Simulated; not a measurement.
# Th2TeN2, PBE: a self-consistent calculation at fixed positions

Program: an electronic-structure code (development build), plane waves with its own PAW datasets. The cell matches entry 2106252 of the Crystallography Open Database, at 0.991 times its volume per atom.

## Input

Lengths are in Å, energies in eV and positions fractional. Keys for the starting density, mixing and convergence are left out.

```yaml
crystal:
  lattice:
    - [0.0, 4.081037, 0.0]
    - [4.081037, 0.0, 0.0]
    - [2.040518, 2.040518, -6.486554]
  atoms:
    - { symbol: Th, position: [0.344, 0.344, 0.312] }
    - { symbol: Th, position: [0.656, 0.656, 0.688] }
    - { symbol: Te, position: [0.0, 0.0, 0.0] }
    - { symbol: "N", position: [0.25, 0.75, 0.5] }
    - { symbol: "N", position: [0.75, 0.25, 0.5] }
kpoints:
  mp_grid: { grid: [5, 5, 3], shift: [0.0, 0.0, 0.0] }
magnetization:
  spin_polarized: false
scf:
  occupations: { method: fermi_dirac, width: 0.1123 }
  lower_state_search: "off"
hamiltonian:
  pseudopotentials: { kind: paw }
  xc: pbe
basis:
  ecutwfc: 420
```

## Result

- Free energy: -34224.1421 eV per cell, -6844.8284 eV per atom (its zero depends on the PAW datasets)
- Energy extrapolated to zero smearing: -34224.1418 eV per cell
- Valence electrons: 50
- k-points at the start of the run: 24
- Spin: not polarised

Electrons near each atom are the smooth valence density's integral over a sphere (radii in Å: Th 1.40, Te 1.40, N 1.02). The spheres may overlap, only waves up to 11 Å⁻¹ are summed, and the values aren't ionic charges.

| Atom | Electrons |
|---|---|
| Th 1 | 8.66 |
| Th 2 | 8.66 |
| Te 3 | 14.21 |
| N 4 | 4.95 |
| N 5 | 4.95 |

Long-wave Fourier components of the smooth valence density, as its integral over the cell times exp(-iG·r), in electrons:

| h k l | d, Å | Re | Im |
|---|---|---|---|
| 0 0 1 | 6.487 | -2.42 | 0.00 |
| 0 1 0 | 3.893 | 4.97 | 0.00 |
| 1 0 0 | 3.893 | 4.97 | 0.00 |
| 0 1 1 | 3.893 | 4.97 | 0.00 |
| 1 0 1 | 3.893 | 4.97 | 0.00 |
| 0 0 2 | 3.243 | 11.2 | 0.00 |
| 0 1 -1 | 2.968 | 16.8 | 0.00 |
| 1 0 -1 | 2.968 | 16.8 | 0.00 |
| 0 1 2 | 2.968 | 16.8 | 0.00 |
| 1 0 2 | 2.968 | 16.8 | 0.00 |
| 1 1 1 | 2.886 | 9.34 | 0.00 |
| 1 -1 0 | 2.886 | 9.34 | 0.00 |
| 1 1 0 | 2.637 | 12.3 | 0.00 |
| 1 1 2 | 2.637 | 12.3 | 0.00 |

This state isn't known to be the ground state.
